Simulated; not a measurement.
# Ag3In3La3, a composed functional: a self-consistent calculation at fixed positions

Program: an electronic-structure code (development build), plane waves with its own PAW datasets. The cell is a known structure type with other elements put in, at an estimated volume. It was generated, and needn't be a real material.

## Input

Lengths are in Å, energies in eV and positions fractional. Keys for the starting density, mixing and convergence are left out.

```yaml
crystal:
  lattice:
    - [7.854639, 0.0, 0.0]
    - [-3.92732, 6.802319, 0.0]
    - [0.0, 0.0, 4.386278]
  atoms:
    - { symbol: Ag, position: [0.0, 0.0, 0.5] }
    - { symbol: In, position: [0.245, 0.0, 0.0] }
    - { symbol: In, position: [0.755, 0.755, 0.0] }
    - { symbol: In, position: [0.0, 0.245, 0.0] }
    - { symbol: Ag, position: [0.3333, 0.6667, 0.0] }
    - { symbol: Ag, position: [0.6667, 0.3333, 0.0] }
    - { symbol: La, position: [0.585, 0.0, 0.5] }
    - { symbol: La, position: [0.415, 0.415, 0.5] }
    - { symbol: La, position: [0.0, 0.585, 0.5] }
kpoints:
  mp_grid: { grid: [2, 2, 3], shift: [0, 0, 0] }
magnetization:
  spin_polarized: false
scf:
  occupations: { method: cold, width: 0.1699 }
hamiltonian:
  pseudopotentials: { kind: paw }
  xc:
    exchange: pbe
    correlation: pbe
    exx: { coeff: 0.281, omega: 0.269 }
basis:
  ecutwfc: 420
```

## Result

The hybrid ran on the mesh above. Its free energy and density were then corrected to a 3×3×4 mesh, by adding the change that a PBE run showed between the two meshes.

- Free energy: -58359.0809 eV per cell, -6484.3423 eV per atom (its zero depends on the PAW datasets)
- Valence electrons: 129
- k-points at the start of the run: 6
- Spin: not polarised

Electrons near each atom are the smooth valence density's integral over a sphere (radii in Å: Ag 1.40, In 1.40, La 1.40). The spheres may overlap, only waves up to 11 Å⁻¹ are summed, and the values aren't ionic charges.

| Atom | Electrons |
|---|---|
| Ag 1 | 18.17 |
| In 2 | 11.48 |
| In 3 | 11.48 |
| In 4 | 11.48 |
| Ag 5 | 18.17 |
| Ag 6 | 18.17 |
| La 7 | 8.12 |
| La 8 | 8.11 |
| La 9 | 8.12 |

Long-wave Fourier components of the smooth valence density, as its integral over the cell times exp(-iG·r), in electrons:

| h k l | d, Å | Re | Im |
|---|---|---|---|
| 0 1 0 | 6.802 | 5.96 | 0.00 |
| 1 0 0 | 6.802 | 5.96 | 0.00 |
| 1 -1 0 | 6.802 | 5.94 | 0.00 |
| 0 0 1 | 4.386 | 25.7 | 0.00 |
| 1 1 0 | 3.927 | 28.7 | -7.09 |
| 1 -2 0 | 3.927 | 28.7 | -7.09 |
| 2 -1 0 | 3.927 | 28.7 | 7.09 |
| 0 1 1 | 3.686 | -15.6 | 0.00 |
| 0 1 -1 | 3.686 | -15.6 | 0.00 |
| 1 0 1 | 3.686 | -15.6 | 0.00 |
| 1 0 -1 | 3.686 | -15.6 | 0.00 |
| 1 -1 1 | 3.686 | -15.6 | 0.00 |
| 1 -1 -1 | 3.686 | -15.6 | 0.00 |
| 0 2 0 | 3.401 | 0.88 | 0.00 |

This state isn't known to be the ground state.
